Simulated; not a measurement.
# Cd2W2O8, PBE: a self-consistent calculation at fixed positions

Program: an electronic-structure code (development build), plane waves with its own PAW datasets. The cell matches entry 9013913 of the Crystallography Open Database, at 0.979 times its volume per atom.

## Input

Lengths are in Å, energies in eV and positions fractional. Keys for the starting density, mixing and convergence are left out.

```yaml
crystal:
  lattice:
    - [4.995176, 0.0, 0.0]
    - [0.0, 5.815592, 0.0]
    - [-0.131795, 0.0, 5.033064]
  atoms:
    - { symbol: Cd, position: [0.5, 0.6979, 0.25] }
    - { symbol: Cd, position: [0.5, 0.3021, 0.75] }
    - { symbol: W, position: [0.0, 0.1784, 0.25] }
    - { symbol: W, position: [0.0, 0.8216, 0.75] }
    - { symbol: O, position: [0.203, 0.096, 0.952] }
    - { symbol: O, position: [0.797, 0.096, 0.548] }
    - { symbol: O, position: [0.797, 0.904, 0.048] }
    - { symbol: O, position: [0.203, 0.904, 0.452] }
    - { symbol: O, position: [0.241, 0.371, 0.382] }
    - { symbol: O, position: [0.759, 0.371, 0.118] }
    - { symbol: O, position: [0.759, 0.629, 0.618] }
    - { symbol: O, position: [0.241, 0.629, 0.882] }
kpoints:
  mp_grid: { grid: [4, 3, 4], shift: [0.5, 0.5, 0.5] }
magnetization:
  spin_polarized: false
scf:
  occupations: { method: fermi_dirac }
  lower_state_search: "off"
hamiltonian:
  pseudopotentials: { kind: paw }
  xc: pbe
basis:
  ecutwfc: 420
```

## Result

- Free energy: -41820.3653 eV per cell, -3485.0304 eV per atom (its zero depends on the PAW datasets)
- Energy extrapolated to zero smearing: -41820.3653 eV per cell
- Valence electrons: 116
- k-points at the start of the run: 16
- Spin: not polarised

Electrons near each atom are the smooth valence density's integral over a sphere (radii in Å: Cd 1.40, W 1.40, O 0.95). The spheres may overlap, only waves up to 11 Å⁻¹ are summed, and the values aren't ionic charges.

| Atom | Electrons |
|---|---|
| Cd 1 | 18.71 |
| Cd 2 | 18.71 |
| W 3 | 13.87 |
| W 4 | 13.87 |
| O 5 | 5.80 |
| O 6 | 5.80 |
| O 7 | 5.80 |
| O 8 | 5.80 |
| O 9 | 5.80 |
| O 10 | 5.80 |
| O 11 | 5.80 |
| O 12 | 5.80 |

Long-wave Fourier components of the smooth valence density, as its integral over the cell times exp(-iG·r), in electrons:

| h k l | d, Å | Re | Im |
|---|---|---|---|
| 0 1 0 | 5.816 | 1.49 | 0.00 |
| 1 0 0 | 4.994 | -5.21 | 0.00 |
| 0 1 1 | 3.806 | 6.55 | 0.00 |
| 0 1 -1 | 3.806 | -6.55 | 0.00 |
| 1 1 0 | 3.788 | 21.4 | 0.00 |
| 1 -1 0 | 3.788 | 21.4 | 0.00 |
| 1 1 -1 | 3.056 | 38.7 | 0.00 |
| 1 -1 -1 | 3.056 | -38.7 | 0.00 |
| 1 1 1 | 2.998 | -37.6 | 0.00 |
| 1 -1 1 | 2.998 | 37.6 | 0.00 |
| 0 2 0 | 2.908 | -24.2 | 0.00 |
| 0 2 1 | 2.518 | -8.47 | 0.00 |
| 0 2 -1 | 2.518 | 8.47 | 0.00 |
| 0 0 2 | 2.517 | -20.8 | 0.00 |

This state isn't known to be the ground state.
